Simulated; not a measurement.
# AlCOSiH7, PBE: a self-consistent calculation at fixed positions

Program: an electronic-structure code (development build), plane waves with its own PAW datasets. The system is an isolated atom, molecule or cluster in a periodic box.

## Input

Lengths are in Å, energies in eV and positions fractional. Keys for the starting density, mixing and convergence are left out.

```yaml
crystal:
  lattice:
    - [13.1496, 0.0, 0.0]
    - [0.0, 14.439893, 0.0]
    - [0.0, 0.0, 12.692222]
  atoms:
    - { symbol: Al, position: [0.477085564, 0.605045816, 0.483856892] }
    - { symbol: C, position: [0.515402225, 0.485124312, 0.557037675] }
    - { symbol: O, position: [0.61402501, 0.467281568, 0.566300692] }
    - { symbol: Si, position: [0.446652134, 0.400548351, 0.477029913] }
    - { symbol: H, position: [0.403491811, 0.674877279, 0.527430781] }
    - { symbol: H, position: [0.55357102, 0.639871089, 0.376104518] }
    - { symbol: H, position: [0.468687995, 0.496952297, 0.63010911] }
    - { symbol: H, position: [0.64297491, 0.471736052, 0.494132958] }
    - { symbol: H, position: [0.35702509, 0.350363582, 0.54469064] }
    - { symbol: H, position: [0.511025748, 0.325122721, 0.454906874] }
    - { symbol: H, position: [0.40284101, 0.430919412, 0.36989089] }
kpoints:
  mp_grid: { grid: [1, 1, 1], shift: [0.0, 0.0, 0.0] }
magnetization:
  spin_polarized: false
scf:
  occupations: { method: fixed }
  lower_state_search: "off"
hamiltonian:
  pseudopotentials: { kind: paw }
  xc: pbe
basis:
  ecutwfc: 420
```

## Result

- Free energy: -2099.5317 eV per cell, -190.8665 eV per atom (its zero depends on the PAW datasets)
- Valence electrons: 24
- k-points at the start of the run: 1
- Spin: not polarised

Electrons near each atom are the smooth valence density's integral over a sphere (radii in Å: Al 1.40, C 1.06, O 0.95, Si 1.40, H 0.66). The spheres may overlap, only waves up to 11 Å⁻¹ are summed, and the values aren't ionic charges.

| Atom | Electrons |
|---|---|
| Al 1 | 2.32 |
| C 2 | 4.79 |
| O 3 | 6.04 |
| Si 4 | 4.17 |
| H 5 | 0.71 |
| H 6 | 0.62 |
| H 7 | 0.83 |
| H 8 | 0.99 |
| H 9 | 0.65 |
| H 10 | 0.77 |
| H 11 | 0.69 |

Long-wave Fourier components of the smooth valence density, as its integral over the cell times exp(-iG·r), in electrons:

| h k l | d, Å | Re | Im |
|---|---|---|---|
| 0 1 0 | 14.440 | -19.8 | -2.75 |
| 1 0 0 | 13.150 | -20.2 | 1.72 |
| 0 0 1 | 12.692 | -21.2 | 2.42 |
| 1 1 0 | 9.722 | 16.6 | -0.45 |
| 1 -1 0 | 9.722 | 16.7 | -4.57 |
| 0 1 1 | 9.533 | 18.1 | -0.18 |
| 0 1 -1 | 9.533 | 16.8 | 5.38 |
| 1 0 1 | 9.132 | 16.3 | -3.39 |
| 1 0 -1 | 9.132 | 19.4 | 0.26 |
| 1 1 1 | 7.718 | -13.5 | 3.27 |
| 1 1 -1 | 7.718 | -16.0 | -2.57 |
| 1 -1 1 | 7.718 | -12.4 | 5.83 |
| 1 -1 -1 | 7.718 | -16.8 | 2.78 |
| 0 2 0 | 7.220 | 10.9 | 4.92 |

This state isn't known to be the ground state.
